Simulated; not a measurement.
# SrTe, PBEsol with spin-orbit coupling: a self-consistent calculation at fixed positions

Program: an electronic-structure code (development build), plane waves with its own PAW datasets. The cell is a known structure type with other elements put in, at an estimated volume, with no exact symmetry. It was generated, and needn't be a real material.

## Input

Lengths are in Å, energies in eV and positions fractional. Keys for the starting density, mixing and convergence are left out.

```yaml
crystal:
  lattice:
    - [-0.08071998, 3.23027177, 3.31963431]
    - [3.13678472, 0.06615067, 3.17276365]
    - [3.18964628, 3.13626168, 0.01329011]
  atoms:
    - { symbol: Sr, position: [0.980735, 0.034023, 0.954435] }
    - { symbol: Te, position: [0.54677, 0.48446, 0.480294] }
kpoints:
  mp_grid: { grid: [5, 5, 5], shift: [0.0, 0.5, 0.0] }
magnetization:
  noncollinear: true
  spin_orbit: true
scf:
  occupations: { method: fermi_dirac }
hamiltonian:
  pseudopotentials: { kind: paw_fr }
  xc: pbesol
basis:
  ecutwfc: 420
```

## Result

- Free energy: -10400.1028 eV per cell, -5200.0514 eV per atom (its zero depends on the PAW datasets)
- Energy extrapolated to zero smearing: -10400.1028 eV per cell
- Valence electrons: 26
- k-points at the start of the run: 63
- Spin: spinor wavefunctions, with every site's spin moment under 0.01 μB

Electrons near each atom are the smooth valence density's integral over a sphere (radii in Å: Sr 1.40, Te 1.40). The spheres may overlap, only waves up to 11 Å⁻¹ are summed, and the values aren't ionic charges.

| Atom | Electrons |
|---|---|
| Sr 1 | 8.11 |
| Te 2 | 14.32 |

Long-wave Fourier components of the smooth valence density, as its integral over the cell times exp(-iG·r), in electrons:

| h k l | d, Å | Re | Im |
|---|---|---|---|
| 1 0 0 | 3.814 | -5.04 | 4.02 |
| 1 1 1 | 3.690 | -5.47 | 1.92 |
| 0 0 1 | 3.667 | -5.52 | 0.24 |
| 0 1 0 | 3.590 | -5.38 | -2.26 |
| 1 1 0 | 3.234 | 14.9 | -2.44 |
| 0 1 1 | 3.201 | 14.7 | 2.56 |
| 1 0 1 | 3.147 | 14.2 | 0.23 |
| 1 0 -1 | 2.324 | 9.72 | -3.45 |
| 2 1 1 | 2.314 | 9.67 | -1.59 |
| 1 -1 0 | 2.252 | 9.23 | -1.66 |
| 1 1 2 | 2.236 | 9.47 | 1.71 |
| 1 2 1 | 2.230 | 9.80 | 0.11 |
| 0 1 -1 | 2.201 | 9.24 | -1.54 |
| 2 1 0 | 1.996 | -2.86 | 2.86 |

This state isn't known to be the ground state.
